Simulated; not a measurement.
# Te10Hf2, a composed functional: a self-consistent calculation at fixed positions

Program: an electronic-structure code (development build), plane waves with its own PAW datasets. The cell is a crystal's, with a point defect. It was generated, and needn't be a real material.

## Input

Lengths are in Å, energies in eV and positions fractional. Keys for the starting density, mixing and convergence are left out.

```yaml
crystal:
  lattice:
    - [3.883129, 0.004461, -0.001433]
    - [1.933431, -7.085352, 0.002961]
    - [0.004952, 0.006969, -13.400177]
  atoms:
    - { symbol: Te, position: [0.681912, 0.671761, 0.757489] }
    - { symbol: Te, position: [0.348787, 0.324121, 0.245737] }
    - { symbol: Te, position: [0.113235, 0.573159, 0.566236] }
    - { symbol: Te, position: [0.795184, 0.403685, 0.07459] }
    - { symbol: Te, position: [0.787673, 0.399674, 0.4432] }
    - { symbol: Te, position: [0.217246, 0.56487, 0.929789] }
    - { symbol: Te, position: [0.349463, 0.348971, 0.758513] }
    - { symbol: Hf, position: [0.684732, 0.647786, 0.249856] }
    - { symbol: Te, position: [0.930265, 0.144583, 0.849405] }
    - { symbol: Hf, position: [0.071121, 0.880598, 0.360442] }
    - { symbol: Te, position: [0.048661, 0.871497, 0.153779] }
    - { symbol: Te, position: [0.94281, 0.144474, 0.64434] }
kpoints:
  mp_grid: { grid: [5, 3, 2], shift: [0.0, 0.5, 0.5] }
magnetization:
  spin_polarized: false
scf:
  occupations: { method: fermi_dirac }
  lower_state_search: "off"
hamiltonian:
  pseudopotentials: { kind: paw }
  xc: { exchange: rpbe, correlation: lda }
basis:
  ecutwfc: 420
```

## Result

- Free energy: -102110.7287 eV per cell, -8509.2274 eV per atom (its zero depends on the PAW datasets)
- Energy extrapolated to zero smearing: -102110.6473 eV per cell
- Valence electrons: 212
- k-points at the start of the run: 15
- Spin: not polarised

Electrons near each atom are the smooth valence density's integral over a sphere (radii in Å: Te 1.40, Hf 1.40). The spheres may overlap, only waves up to 11 Å⁻¹ are summed, and the values aren't ionic charges.

| Atom | Electrons |
|---|---|
| Te 1 | 14.16 |
| Te 2 | 14.19 |
| Te 3 | 14.20 |
| Te 4 | 14.13 |
| Te 5 | 14.17 |
| Te 6 | 14.17 |
| Te 7 | 14.27 |
| Hf 8 | 24.08 |
| Te 9 | 14.27 |
| Hf 10 | 23.85 |
| Te 11 | 14.31 |
| Te 12 | 14.24 |

Long-wave Fourier components of the smooth valence density, as its integral over the cell times exp(-iG·r), in electrons:

| h k l | d, Å | Re | Im |
|---|---|---|---|
| 0 0 1 | 13.400 | -6.71 | -16.9 |
| 0 1 0 | 7.088 | -40.0 | 6.98 |
| 0 0 2 | 6.700 | -45.5 | 9.86 |
| 0 1 -1 | 6.268 | -38.3 | -1.35 |
| 0 1 1 | 6.263 | 25.6 | -7.51 |
| 0 1 -2 | 4.871 | 0.07 | -17.7 |
| 0 1 2 | 4.866 | -14.9 | -3.40 |
| 0 0 3 | 4.467 | -3.23 | 5.59 |
| 0 1 -3 | 3.781 | 21.9 | 18.4 |
| 0 1 3 | 3.777 | -0.88 | -4.82 |
| 1 0 0 | 3.747 | 39.7 | 10.3 |
| 1 1 0 | 3.743 | 28.3 | -4.88 |
| 1 0 1 | 3.610 | -3.88 | -0.79 |
| 1 0 -1 | 3.608 | -19.2 | 0.50 |

This state isn't known to be the ground state.
